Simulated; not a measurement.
# RhHo, r2SCAN: a self-consistent calculation at fixed positions

Program: an electronic-structure code (development build), plane waves with its own PAW datasets. The cell matches entry 1523385 of the Crystallography Open Database, at 1.008 times its volume per atom.

## Input

Lengths are in Å, energies in eV and positions fractional. Keys for the starting density, mixing and convergence are left out.

```yaml
crystal:
  lattice:
    - [3.385421, 0.0, 0.0]
    - [0.0, 3.385421, 0.0]
    - [0.0, 0.0, 3.385421]
  atoms:
    - { symbol: Rh, position: [0.5, 0.5, 0.5] }
    - { symbol: Ho, position: [0.0, 0.0, 0.0] }
kpoints:
  mp_grid: { grid: [5, 5, 5], shift: [0.5, 0.5, 0.5] }
magnetization:
  spin_polarized: false
scf:
  occupations: { method: fermi_dirac }
  lower_state_search: standard
hamiltonian:
  pseudopotentials: { kind: paw }
  xc: r2scan
basis:
  ecutwfc: 500
```

## Result

- Free energy: -17744.6287 eV per cell, -8872.3143 eV per atom (its zero depends on the PAW datasets)
- Energy extrapolated to zero smearing: -17744.4399 eV per cell
- Valence electrons: 38
- k-points at the start of the run: 63 (the crystal's symmetry wasn't imposed)
- Spin: not polarised

Electrons near each atom are the smooth valence density's integral over a sphere (radii in Å: Rh 1.40, Ho 1.40). The spheres may overlap, only waves up to 11 Å⁻¹ are summed, and the values aren't ionic charges.

| Atom | Electrons |
|---|---|
| Rh 1 | 16.27 |
| Ho 2 | 19.08 |

Long-wave Fourier components of the smooth valence density, as its integral over the cell times exp(-iG·r), in electrons:

| h k l | d, Å | Re | Im |
|---|---|---|---|
| 0 0 1 | 3.385 | 2.81 | 0.00 |
| 0 1 0 | 3.385 | 2.81 | 0.00 |
| 1 0 0 | 3.385 | 2.81 | 0.00 |
| 0 1 1 | 2.394 | 19.8 | 0.00 |
| 0 1 -1 | 2.394 | 19.8 | 0.00 |
| 1 0 1 | 2.394 | 19.8 | 0.00 |
| 1 0 -1 | 2.394 | 19.8 | 0.00 |
| 1 1 0 | 2.394 | 19.8 | 0.00 |
| 1 -1 0 | 2.394 | 19.8 | 0.00 |
| 1 1 1 | 1.955 | 2.75 | 0.00 |
| 1 1 -1 | 1.955 | 2.75 | 0.00 |
| 1 -1 1 | 1.955 | 2.75 | 0.00 |
| 1 -1 -1 | 1.955 | 2.75 | 0.00 |
| 0 0 2 | 1.693 | 12.3 | 0.00 |

This state isn't known to be the ground state.
